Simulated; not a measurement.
# GaFe3, a composed functional: a self-consistent calculation at fixed positions

Program: an electronic-structure code (development build), plane waves with its own PAW datasets. The cell matches entry 1525230 of the Crystallography Open Database, at 1.022 times its volume per atom.

## Input

Lengths are in Å, energies in eV and positions fractional. Keys for the starting density, mixing and convergence are left out.

```yaml
crystal:
  lattice:
    - [3.72839262, 0.0, 0.0]
    - [0.0, 3.72839262, 0.0]
    - [0.0, 0.0, 3.72839262]
  atoms:
    - { symbol: Ga, position: [0.0, 0.0, 0.0] }
    - { symbol: Fe, position: [0.0, 0.5, 0.5] }
    - { symbol: Fe, position: [0.5, 0.0, 0.5] }
    - { symbol: Fe, position: [0.5, 0.5, 0.0] }
kpoints:
  mp_grid: { grid: [5, 5, 5], shift: [0.5, 0.5, 0.5] }
magnetization:
  spin_polarized: false
scf:
  occupations: { method: gaussian, width: 0.0127 }
  lower_state_search: "off"
hamiltonian:
  pseudopotentials: { kind: paw }
  xc: { exchange: b88, correlation: pbe }
basis:
  ecutwfc: 420
```

## Result

- Free energy: -17254.3466 eV per cell, -4313.5866 eV per atom (its zero depends on the PAW datasets)
- Energy extrapolated to zero smearing: -17254.3458 eV per cell
- Valence electrons: 61
- k-points at the start of the run: 10
- Spin: not polarised

Electrons near each atom are the smooth valence density's integral over a sphere (radii in Å: Ga 1.40, Fe 1.40). The spheres may overlap, only waves up to 11 Å⁻¹ are summed, and the values aren't ionic charges.

| Atom | Electrons |
|---|---|
| Ga 1 | 12.34 |
| Fe 2 | 15.70 |
| Fe 3 | 15.70 |
| Fe 4 | 15.70 |

Long-wave Fourier components of the smooth valence density, as its integral over the cell times exp(-iG·r), in electrons:

| h k l | d, Å | Re | Im |
|---|---|---|---|
| 0 0 1 | 3.728 | -2.66 | 0.00 |
| 0 1 0 | 3.728 | -2.66 | 0.00 |
| 1 0 0 | 3.728 | -2.66 | 0.00 |
| 0 1 1 | 2.636 | -2.11 | 0.00 |
| 0 1 -1 | 2.636 | -2.11 | 0.00 |
| 1 0 1 | 2.636 | -2.11 | 0.00 |
| 1 0 -1 | 2.636 | -2.11 | 0.00 |
| 1 1 0 | 2.636 | -2.11 | 0.00 |
| 1 -1 0 | 2.636 | -2.11 | 0.00 |
| 1 1 1 | 2.153 | 34.2 | 0.00 |
| 1 1 -1 | 2.153 | 34.2 | 0.00 |
| 1 -1 1 | 2.153 | 34.2 | 0.00 |
| 1 -1 -1 | 2.153 | 34.2 | 0.00 |
| 0 0 2 | 1.864 | 29.9 | 0.00 |

This state isn't known to be the ground state.
